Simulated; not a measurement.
# F6KYCs2, PBE: a self-consistent calculation at fixed positions

Program: an electronic-structure code (development build), plane waves with its own PAW datasets. The cell is strained, with displaced atoms. It was generated, and needn't be a real material.

## Input

Lengths are in Å, energies in eV and positions fractional. Keys for the starting density, mixing and convergence are left out.

```yaml
crystal:
  lattice:
    - [0.018519, 4.826714, 4.795308]
    - [4.950752, 0.03232, 4.781507]
    - [4.961433, 4.823594, 0.021638]
  atoms:
    - { symbol: F, position: [0.784245, 0.244839, 0.210886] }
    - { symbol: F, position: [0.247479, 0.780551, 0.214648] }
    - { symbol: F, position: [0.20775, 0.791042, 0.792975] }
    - { symbol: F, position: [0.782279, 0.210694, 0.778502] }
    - { symbol: F, position: [0.248367, 0.195479, 0.79547] }
    - { symbol: F, position: [0.846593, 0.757719, 0.195628] }
    - { symbol: K, position: [0.535007, 0.475316, 0.472221] }
    - { symbol: "Y", position: [0.976202, 0.045658, 0.008024] }
    - { symbol: Cs, position: [0.25659, 0.236671, 0.250018] }
    - { symbol: Cs, position: [0.759284, 0.748557, 0.734614] }
kpoints:
  mp_grid: { grid: [3, 3, 3], shift: [0.5, 0.5, 0.0] }
magnetization:
  spin_polarized: false
scf:
  occupations: { method: gaussian, width: 0.0604 }
  lower_state_search: "off"
hamiltonian:
  pseudopotentials: { kind: paw }
  xc: pbe
basis:
  ecutwfc: 420
```

## Result

- Free energy: -21593.7598 eV per cell, -2159.3760 eV per atom (its zero depends on the PAW datasets)
- Energy extrapolated to zero smearing: -21593.7598 eV per cell
- Valence electrons: 80
- k-points at the start of the run: 14
- Spin: not polarised

Electrons near each atom are the smooth valence density's integral over a sphere (radii in Å: F 0.96, K 1.40, Y 1.40, Cs 1.40). The spheres may overlap, only waves up to 11 Å⁻¹ are summed, and the values aren't ionic charges.

| Atom | Electrons |
|---|---|
| F 1 | 6.76 |
| F 2 | 6.68 |
| F 3 | 6.67 |
| F 4 | 6.72 |
| F 5 | 6.73 |
| F 6 | 6.72 |
| K 7 | 7.85 |
| Y 8 | 9.38 |
| Cs 9 | 6.67 |
| Cs 10 | 6.67 |

Long-wave Fourier components of the smooth valence density, as its integral over the cell times exp(-iG·r), in electrons:

| h k l | d, Å | Re | Im |
|---|---|---|---|
| 1 1 1 | 5.620 | 6.87 | -2.84 |
| 1 0 0 | 5.592 | 9.78 | 1.37 |
| 0 0 1 | 5.586 | 10.8 | -1.52 |
| 0 1 0 | 5.570 | 8.68 | -2.99 |
| 0 1 1 | 4.947 | 16.6 | 3.07 |
| 1 0 1 | 4.809 | 16.6 | -1.99 |
| 1 1 0 | 4.777 | 18.0 | -1.72 |
| 1 1 2 | 3.458 | 8.56 | 1.23 |
| 1 2 1 | 3.439 | 8.16 | 1.36 |
| 1 -1 0 | 3.438 | 6.93 | -5.53 |
| 1 0 -1 | 3.434 | 10.9 | -0.38 |
| 2 1 1 | 3.402 | 9.90 | 4.09 |
| 0 1 -1 | 3.377 | 9.47 | -4.00 |
| 1 2 2 | 2.974 | -4.32 | -3.47 |

This state isn't known to be the ground state.
